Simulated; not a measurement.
# Al3F9, a composed functional: a self-consistent calculation at fixed positions

Program: an electronic-structure code (development build), plane waves with its own PAW datasets. The cell is a slab in vacuum. It was generated, and needn't be a real material.

## Input

Lengths are in Å, energies in eV and positions fractional. Keys for the starting density, mixing and convergence are left out.

```yaml
crystal:
  lattice:
    - [5.059368, 0.0, 0.0]
    - [2.385384, 4.345245, 0.0]
    - [0.0, 0.0, 14.012408]
  atoms:
    - { symbol: Al, position: [0.989606, 0.989177, 0.327404] }
    - { symbol: Al, position: [0.595993, 0.663377, 0.200967] }
    - { symbol: Al, position: [0.348501, 0.335974, 0.033367] }
    - { symbol: F, position: [0.025884, 0.64418, 0.102617] }
    - { symbol: F, position: [0.387476, 0.909608, 0.110264] }
    - { symbol: F, position: [0.616898, 0.317464, 0.118317] }
    - { symbol: F, position: [0.315688, 0.805972, 0.405868] }
    - { symbol: F, position: [0.80978, 0.380483, 0.432324] }
    - { symbol: F, position: [0.770308, 0.864856, 0.42301] }
    - { symbol: F, position: [0.69713, 0.09645, 0.267034] }
    - { symbol: F, position: [0.193913, 0.13044, 0.272713] }
    - { symbol: F, position: [0.137551, 0.677921, 0.257708] }
kpoints:
  mp_grid: { grid: [4, 4, 1], shift: [0.5, 0.0, 0.0] }
magnetization:
  spin_polarized: false
scf:
  occupations: { method: fermi_dirac, width: 0.0104 }
  lower_state_search: "off"
hamiltonian:
  pseudopotentials: { kind: paw }
  xc: { exchange: { b88: 0.72, rpbe: 0.28 }, correlation: pbesol }
basis:
  ecutwfc: 420
```

## Result

- Free energy: -8929.3300 eV per cell, -744.1108 eV per atom (its zero depends on the PAW datasets)
- Energy extrapolated to zero smearing: -8929.3255 eV per cell
- Valence electrons: 72
- k-points at the start of the run: 8
- Spin: not polarised

Electrons near each atom are the smooth valence density's integral over a sphere (radii in Å: Al 1.40, F 0.96). The spheres may overlap, only waves up to 11 Å⁻¹ are summed, and the values aren't ionic charges.

| Atom | Electrons |
|---|---|
| Al 1 | 5.92 |
| Al 2 | 2.07 |
| Al 3 | 2.41 |
| F 4 | 6.68 |
| F 5 | 6.75 |
| F 6 | 6.75 |
| F 7 | 6.61 |
| F 8 | 6.44 |
| F 9 | 6.50 |
| F 10 | 6.83 |
| F 11 | 6.77 |
| F 12 | 6.79 |

Long-wave Fourier components of the smooth valence density, as the integral over the cell of the density times exp(-iG·r), in electrons:

| h k l | d, Å | Re | Im |
|---|---|---|---|
| 0 0 1 | 14.012 | -2.42 | -49.4 |
| 0 0 2 | 7.006 | -6.03 | 0.68 |
| 0 0 3 | 4.671 | -3.70 | -16.9 |
| 1 0 0 | 4.435 | 1.27 | 0.05 |
| 0 1 0 | 4.345 | 7.46 | 6.34 |
| 1 1 0 | 4.309 | 5.58 | 3.16 |
| 1 0 1 | 4.228 | -7.24 | -8.81 |
| 1 0 -1 | 4.228 | -1.52 | -5.23 |
| 0 1 1 | 4.150 | -1.28 | -10.2 |
| 0 1 -1 | 4.150 | -7.35 | 5.01 |
| 1 1 1 | 4.119 | 1.82 | 2.08 |
| 1 1 -1 | 4.119 | -6.87 | 11.3 |
| 1 0 2 | 3.747 | -7.00 | 12.9 |
| 1 0 -2 | 3.747 | 0.79 | 2.99 |

This state isn't known to be the ground state.
